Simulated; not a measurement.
# ErN, r2SCAN: a self-consistent calculation at fixed positions

Program: an electronic-structure code (development build), plane waves with its own PAW datasets. The cell is a crystal's, with a point defect. It was generated, and needn't be a real material.

## Input

Lengths are in Å, energies in eV and positions fractional. Keys for the starting density, mixing and convergence are left out.

```yaml
crystal:
  lattice:
    - [0.15181, 2.433347, 2.368522]
    - [2.299903, 0.146484, 2.373848]
    - [2.391261, 2.530031, 0.055126]
  atoms:
    - { symbol: Er, position: [0.019477, 0.990321, 0.99534] }
    - { symbol: "N", position: [0.508857, 0.4798, 0.522101] }
kpoints:
  mp_grid: { grid: [7, 7, 7], shift: [0.0, 0.0, 0.5] }
magnetization:
  spin_polarized: false
scf:
  occupations: { method: fermi_dirac, width: 0.0174 }
  lower_state_search: standard
hamiltonian:
  pseudopotentials: { kind: paw }
  xc: r2scan
basis:
  ecutwfc: 500
```

## Result

- Free energy: -12484.2404 eV per cell, -6242.1202 eV per atom (its zero depends on the PAW datasets)
- Energy extrapolated to zero smearing: -12484.2328 eV per cell
- Valence electrons: 27
- k-points at the start of the run: 172
- Spin: not polarised

Electrons near each atom are the smooth valence density's integral over a sphere (radii in Å: Er 1.40, N 1.02). The spheres may overlap, only waves up to 11 Å⁻¹ are summed, and the values aren't ionic charges.

| Atom | Electrons |
|---|---|
| Er 1 | 20.34 |
| N 2 | 4.96 |

Long-wave Fourier components of the smooth valence density, as the integral over the cell of the density times exp(-iG·r), in electrons:

| h k l | d, Å | Re | Im |
|---|---|---|---|
| 1 1 1 | 2.835 | 10.6 | -0.22 |
| 0 0 1 | 2.748 | 10.4 | 0.86 |
| 0 1 0 | 2.610 | 10.1 | 0.41 |
| 1 0 0 | 2.598 | 9.93 | -1.43 |
| 1 0 1 | 2.398 | 15.0 | -1.69 |
| 1 1 0 | 2.343 | 14.7 | -0.53 |
| 0 1 1 | 2.260 | 14.1 | 1.00 |
| 1 1 2 | 1.737 | 9.90 | -0.34 |
| 2 1 1 | 1.692 | 9.40 | -1.42 |
| 0 1 -1 | 1.660 | 9.15 | 0.61 |
| 1 2 1 | 1.647 | 9.06 | 0.30 |
| 1 0 -1 | 1.607 | 8.57 | -1.01 |
| 1 -1 0 | 1.566 | 8.13 | -1.50 |
| 2 1 2 | 1.491 | 5.58 | -0.56 |

This state isn't known to be the ground state. Spin polarisation was switched off, and a magnetic state may lie much lower.
